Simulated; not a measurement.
# GaAs, r2SCAN: a self-consistent calculation at fixed positions

Program: an electronic-structure code (development build), plane waves with its own PAW datasets. The cell is a known structure type with other elements put in, at an estimated volume. It was generated, and needn't be a real material.

## Input

Lengths are in Å, energies in eV and positions fractional. Keys for the starting density, mixing and convergence are left out.

```yaml
crystal:
  lattice:
    - [0.0, 2.924411, 2.924411]
    - [2.924411, 0.0, 2.924411]
    - [2.924411, 2.924411, 0.0]
  atoms:
    - { symbol: Ga, position: [0.0, 0.0, 0.0] }
    - { symbol: As, position: [0.25, 0.25, 0.25] }
kpoints:
  mp_grid: { grid: [5, 5, 5], shift: [0.0, 0.0, 0.0] }
magnetization:
  spin_polarized: false
scf:
  occupations: { method: fermi_dirac }
  lower_state_search: "off"
hamiltonian:
  pseudopotentials: { kind: paw }
  xc: r2scan
basis:
  ecutwfc: 500
```

## Result

- Free energy: -8655.6198 eV per cell, -4327.8099 eV per atom (its zero depends on the PAW datasets)
- Energy extrapolated to zero smearing: -8655.6181 eV per cell
- Valence electrons: 28
- k-points at the start of the run: 10
- Spin: not polarised

Electrons near each atom are the smooth valence density's integral over a sphere (radii in Å: Ga 1.40, As 1.40). The spheres may overlap, only waves up to 11 Å⁻¹ are summed, and the values aren't ionic charges.

| Atom | Electrons |
|---|---|
| Ga 1 | 12.03 |
| As 2 | 14.22 |

Long-wave Fourier components of the smooth valence density, as its integral over the cell times exp(-iG·r), in electrons:

| h k l | d, Å | Re | Im |
|---|---|---|---|
| 0 0 1 | 3.377 | 9.61 | -10.9 |
| 0 1 0 | 3.377 | 9.61 | -10.9 |
| 1 0 0 | 3.377 | 9.61 | -10.9 |
| 1 1 1 | 3.377 | 9.61 | 10.9 |
| 0 1 1 | 2.924 | -0.97 | 0.00 |
| 1 0 1 | 2.924 | -0.97 | 0.00 |
| 1 1 0 | 2.924 | -0.97 | 0.00 |
| 0 1 -1 | 2.068 | 14.5 | 0.00 |
| 1 0 -1 | 2.068 | 14.5 | 0.00 |
| 1 1 2 | 2.068 | 14.5 | 0.00 |
| 1 2 1 | 2.068 | 14.5 | 0.00 |
| 1 -1 0 | 2.068 | 14.5 | 0.00 |
| 2 1 1 | 2.068 | 14.5 | 0.00 |
| 0 1 2 | 1.764 | 6.22 | 6.16 |

This state isn't known to be the ground state.
